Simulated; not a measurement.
# CdTiO3, PBE +U: a self-consistent calculation at fixed positions

Program: an electronic-structure code (development build), plane waves with its own PAW datasets. The cell is strained, with displaced atoms. It was generated, and needn't be a real material.

## Input

Lengths are in Å, energies in eV and positions fractional. Keys for the starting density, mixing and convergence are left out.

```yaml
crystal:
  lattice:
    - [3.642607, -0.075607, 0.100373]
    - [-0.075607, 3.769377, -0.00528]
    - [0.100373, -0.00528, 3.699926]
  atoms:
    - { symbol: Cd, position: [0.981886, 0.01981, 0.0375] }
    - { symbol: Ti, position: [0.509685, 0.514067, 0.478139], spin: -1.0 }
    - { symbol: O, position: [0.008233, 0.937904, 0.503323] }
    - { symbol: O, position: [0.435326, 0.032783, 0.963586] }
    - { symbol: O, position: [0.990403, 0.491169, 0.0512] }
kpoints:
  mp_grid: { grid: [5, 5, 5], shift: [0.0, 0.5, 0.0] }
magnetization:
  spin_polarized: true
scf:
  occupations: { method: fermi_dirac }
  lower_state_search: "off"
hamiltonian:
  pseudopotentials: { kind: paw }
  xc: pbe
  hubbard:
    projectors: atomic
    sites: [{ species: Ti, l: d, u: 5.81, j: 0.59 }]
basis:
  ecutwfc: 420
```

## Result

- Free energy: -12442.9030 eV per cell, -2488.5806 eV per atom (its zero depends on the PAW datasets)
- Valence electrons: 50
- Spin: collinear
- Total spin moment of the cell: about -1.9 μB

Electrons near each atom are the smooth valence density's integral over a sphere (radii in Å: Cd 1.40, Ti 1.40, O 0.95). The spheres may overlap, only waves up to 11 Å⁻¹ are summed, and the values aren't ionic charges. The spin moments are the program's own, from other spheres that don't overlap.

| Atom | Electrons | Spin moment, μB |
|---|---|---|
| Cd 1 | 21.38 | 0.01 |
| Ti 2 | 10.50 | -1.48 |
| O 3 | 5.88 | 0.03 |
| O 4 | 5.96 | 0.01 |
| O 5 | 5.87 | 0.01 |

Eigenvalues of the Hubbard occupation matrices (spin up; spin down):

- Ti 2 3d: 0.08 0.09 0.12 0.13 0.15; 0.12 0.13 0.16 0.97 0.98

Long-wave Fourier components of the smooth valence density, as the integral over the cell of the density times exp(-iG·r), in electrons:

| h k l | d, Å | Re | Im |
|---|---|---|---|
| 0 1 0 | 3.767 | 11.2 | -0.50 |
| 0 0 1 | 3.696 | 10.9 | -4.99 |
| 1 0 0 | 3.636 | 11.9 | 0.30 |
| 1 -1 0 | 2.671 | 14.7 | -1.10 |
| 1 0 1 | 2.666 | 15.2 | -4.19 |
| 0 1 -1 | 2.640 | 14.6 | -5.09 |
| 0 1 1 | 2.637 | 14.2 | -4.26 |
| 1 1 0 | 2.565 | 14.0 | -0.99 |
| 1 0 -1 | 2.524 | 12.9 | 3.68 |
| 1 -1 1 | 2.208 | -3.79 | -0.82 |
| 1 1 1 | 2.145 | -5.10 | -4.12 |
| 1 -1 -1 | 2.124 | -5.64 | 4.15 |
| 1 1 -1 | 2.071 | -4.61 | 1.24 |
| 0 2 0 | 1.883 | 20.3 | -1.78 |

This state isn't known to be the ground state.
